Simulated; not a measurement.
# Co4Pr4Nb2, a composed functional: a self-consistent calculation at fixed positions

Program: an electronic-structure code (development build), plane waves with its own PAW datasets. The cell is a known structure type with other elements put in, at an estimated volume. It was generated, and needn't be a real material.

## Input

Lengths are in Å, energies in eV and positions fractional. Keys for the starting density, mixing and convergence are left out.

```yaml
crystal:
  lattice:
    - [4.879982, 2.852717, 0.0]
    - [4.879982, -2.852717, 0.0]
    - [1.894389, 0.0, -7.660621]
  atoms:
    - { symbol: Co, position: [0.28106, 0.99858, 0.99405] }
    - { symbol: Co, position: [0.00142, 0.71894, 0.50595] }
    - { symbol: Co, position: [0.71894, 0.00142, 0.00595] }
    - { symbol: Co, position: [0.99858, 0.28106, 0.49405] }
    - { symbol: Pr, position: [0.50019, 0.20831, 0.64571] }
    - { symbol: Pr, position: [0.79169, 0.49981, 0.85429] }
    - { symbol: Pr, position: [0.49981, 0.79169, 0.35429] }
    - { symbol: Pr, position: [0.20831, 0.50019, 0.14571] }
    - { symbol: Nb, position: [0.1252, 0.8748, 0.75] }
    - { symbol: Nb, position: [0.8748, 0.1252, 0.25] }
kpoints:
  mp_grid: { grid: [4, 4, 3], shift: [0.5, 0.5, 0.0] }
magnetization:
  spin_polarized: false
scf:
  occupations: { method: cold, width: 0.1295 }
  lower_state_search: "off"
hamiltonian:
  pseudopotentials: { kind: paw }
  xc:
    exchange: { pbe: { weight: 1.0, kappa: 1.152, mu: 0.2545 } }
    correlation: { pbe: { weight: 1.0, beta: 0.0654 } }
basis:
  ecutwfc: 420
```

## Result

- Free energy: -57649.1692 eV per cell, -5764.9169 eV per atom (its zero depends on the PAW datasets)
- Energy extrapolated to zero smearing: -57649.1191 eV per cell
- Valence electrons: 146
- k-points at the start of the run: 16
- Spin: not polarised

Electrons near each atom are the smooth valence density's integral over a sphere (radii in Å: Co 1.39, Pr 1.40, Nb 1.40). The spheres may overlap, only waves up to 11 Å⁻¹ are summed, and the values aren't ionic charges.

| Atom | Electrons |
|---|---|
| Co 1 | 16.67 |
| Co 2 | 16.67 |
| Co 3 | 16.67 |
| Co 4 | 16.67 |
| Pr 5 | 10.48 |
| Pr 6 | 10.48 |
| Pr 7 | 10.48 |
| Pr 8 | 10.48 |
| Nb 9 | 11.30 |
| Nb 10 | 11.30 |

Long-wave Fourier components of the smooth valence density, as its integral over the cell times exp(-iG·r), in electrons:

| h k l | d, Å | Re | Im |
|---|---|---|---|
| 0 1 0 | 4.888 | 24.8 | 0.00 |
| 1 0 0 | 4.888 | 24.8 | 0.00 |
| 1 1 0 | 4.737 | -0.72 | 0.00 |
| 0 1 1 | 4.373 | 20.6 | 0.00 |
| 1 0 1 | 4.373 | -20.6 | 0.00 |
| 0 1 -1 | 3.907 | 23.6 | 0.00 |
| 1 0 -1 | 3.907 | -23.6 | 0.00 |
| 0 0 2 | 3.830 | 31.3 | 0.00 |
| 1 1 2 | 3.405 | 5.02 | 0.00 |
| 0 1 2 | 3.214 | 3.56 | 0.00 |
| 1 0 2 | 3.214 | 3.56 | 0.00 |
| 1 -1 0 | 2.853 | -15.2 | 0.00 |
| 0 1 -2 | 2.848 | 20.5 | 0.00 |
| 1 0 -2 | 2.848 | 20.5 | 0.00 |

This state isn't known to be the ground state.
